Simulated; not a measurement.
# Sn3U, r2SCAN: a self-consistent calculation at fixed positions

Program: an electronic-structure code (development build), plane waves with its own PAW datasets. The cell matches entry 1539775 of the Crystallography Open Database, at 1.008 times its volume per atom.

## Input

Lengths are in Å, energies in eV and positions fractional. Keys for the starting density, mixing and convergence are left out.

```yaml
crystal:
  lattice:
    - [4.63826531, 0.0, 0.0]
    - [0.0, 4.63826531, 0.0]
    - [0.0, 0.0, 4.63826531]
  atoms:
    - { symbol: Sn, position: [0.0, 0.5, 0.5] }
    - { symbol: Sn, position: [0.5, 0.0, 0.5] }
    - { symbol: Sn, position: [0.5, 0.5, 0.0] }
    - { symbol: U, position: [0.0, 0.0, 0.0] }
kpoints:
  mp_grid: { grid: [4, 4, 4], shift: [0.5, 0.5, 0.5] }
magnetization:
  spin_polarized: false
scf:
  occupations: { method: cold, width: 0.0116 }
  lower_state_search: standard
hamiltonian:
  pseudopotentials: { kind: paw }
  xc: r2scan
basis:
  ecutwfc: 500
```

## Result

- Free energy: -32215.3602 eV per cell, -8053.8401 eV per atom (its zero depends on the PAW datasets)
- Energy extrapolated to zero smearing: -32215.3599 eV per cell
- Valence electrons: 56
- k-points at the start of the run: 4
- Spin: not polarised

Electrons near each atom are the smooth valence density's integral over a sphere (radii in Å: Sn 1.40, U 1.40). The spheres may overlap, only waves up to 11 Å⁻¹ are summed, and the values aren't ionic charges.

| Atom | Electrons |
|---|---|
| Sn 1 | 12.30 |
| Sn 2 | 12.30 |
| Sn 3 | 12.30 |
| U 4 | 10.85 |

Long-wave Fourier components of the smooth valence density, as the integral over the cell of the density times exp(-iG·r), in electrons:

| h k l | d, Å | Re | Im |
|---|---|---|---|
| 0 0 1 | 4.638 | -1.68 | 0.00 |
| 0 1 0 | 4.638 | -1.68 | 0.00 |
| 1 0 0 | 4.638 | -1.68 | 0.00 |
| 0 1 1 | 3.280 | -2.66 | 0.00 |
| 0 1 -1 | 3.280 | -2.66 | 0.00 |
| 1 0 1 | 3.280 | -2.66 | 0.00 |
| 1 0 -1 | 3.280 | -2.66 | 0.00 |
| 1 1 0 | 3.280 | -2.66 | 0.00 |
| 1 -1 0 | 3.280 | -2.66 | 0.00 |
| 1 1 1 | 2.678 | 26.4 | 0.00 |
| 1 1 -1 | 2.678 | 26.4 | 0.00 |
| 1 -1 1 | 2.678 | 26.4 | 0.00 |
| 1 -1 -1 | 2.678 | 26.4 | 0.00 |
| 0 0 2 | 2.319 | 22.0 | 0.00 |

This state isn't known to be the ground state.
